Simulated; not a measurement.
# Sc2P2O8, PBE: a self-consistent calculation at fixed positions

Program: an electronic-structure code (development build), plane waves with its own PAW datasets. The cell is strained, with displaced atoms. It was generated, and needn't be a real material.

## Input

Lengths are in Å, energies in eV and positions fractional. Keys for the starting density, mixing and convergence are left out.

```yaml
crystal:
  lattice:
    - [-3.376465, 3.238392, 2.967251]
    - [3.375818, -3.259974, 2.991017]
    - [3.422902, 3.306411, -2.991751]
  atoms:
    - { symbol: Sc, position: [0.887142, 0.153067, 0.754959] }
    - { symbol: Sc, position: [0.145205, 0.892415, 0.2596] }
    - { symbol: P, position: [0.649822, 0.382569, 0.251306] }
    - { symbol: P, position: [0.382655, 0.625505, 0.731632] }
    - { symbol: O, position: [0.65632, 0.201292, 0.427663] }
    - { symbol: O, position: [0.235932, 0.262178, 0.590246] }
    - { symbol: O, position: [0.296156, 0.19094, 0.045777] }
    - { symbol: O, position: [0.214697, 0.651201, 0.926721] }
    - { symbol: O, position: [0.345088, 0.812071, 0.603324] }
    - { symbol: O, position: [0.806208, 0.386492, 0.064985] }
    - { symbol: O, position: [0.744558, 0.806328, 0.97156] }
    - { symbol: O, position: [0.773965, 0.739903, 0.413546] }
kpoints:
  mp_grid: { grid: [4, 4, 4], shift: [0.0, 0.0, 0.0] }
magnetization:
  spin_polarized: false
scf:
  occupations: { method: fermi_dirac }
  lower_state_search: "off"
hamiltonian:
  pseudopotentials: { kind: paw }
  xc: pbe
basis:
  ecutwfc: 420
```

## Result

- Free energy: -10334.8981 eV per cell, -861.2415 eV per atom (its zero depends on the PAW datasets)
- Energy extrapolated to zero smearing: -10334.8981 eV per cell
- Valence electrons: 80
- k-points at the start of the run: 36
- Spin: not polarised

Electrons near each atom are the smooth valence density's integral over a sphere (radii in Å: Sc 1.40, P 1.39, O 0.95). The spheres may overlap, only waves up to 11 Å⁻¹ are summed, and the values aren't ionic charges.

| Atom | Electrons |
|---|---|
| Sc 1 | 9.62 |
| Sc 2 | 9.73 |
| P 3 | 8.69 |
| P 4 | 8.60 |
| O 5 | 5.88 |
| O 6 | 5.79 |
| O 7 | 5.87 |
| O 8 | 5.80 |
| O 9 | 5.98 |
| O 10 | 5.90 |
| O 11 | 5.80 |
| O 12 | 5.76 |

Long-wave Fourier components of the smooth valence density, as the integral over the cell of the density times exp(-iG·r), in electrons:

| h k l | d, Å | Re | Im |
|---|---|---|---|
| 0 0 1 | 4.748 | 1.51 | 0.67 |
| 1 -1 0 | 4.682 | -1.40 | -2.49 |
| 1 0 -1 | 4.481 | 0.54 | 0.11 |
| 0 1 0 | 4.481 | 6.37 | -0.65 |
| 0 1 -1 | 4.422 | -7.76 | 1.81 |
| 1 0 0 | 4.390 | 3.95 | -0.75 |
| 1 -1 -1 | 3.399 | 22.4 | 1.17 |
| 1 -1 1 | 3.272 | -21.6 | -2.03 |
| 1 1 -1 | 2.979 | -2.01 | -1.58 |
| 1 0 -2 | 2.707 | 3.40 | 0.92 |
| 0 1 1 | 2.700 | -1.71 | -0.15 |
| 1 -2 0 | 2.683 | 4.08 | -1.30 |
| 2 -1 -1 | 2.676 | -1.59 | 0.74 |
| 0 1 -2 | 2.661 | 2.61 | -0.09 |

This state isn't known to be the ground state.
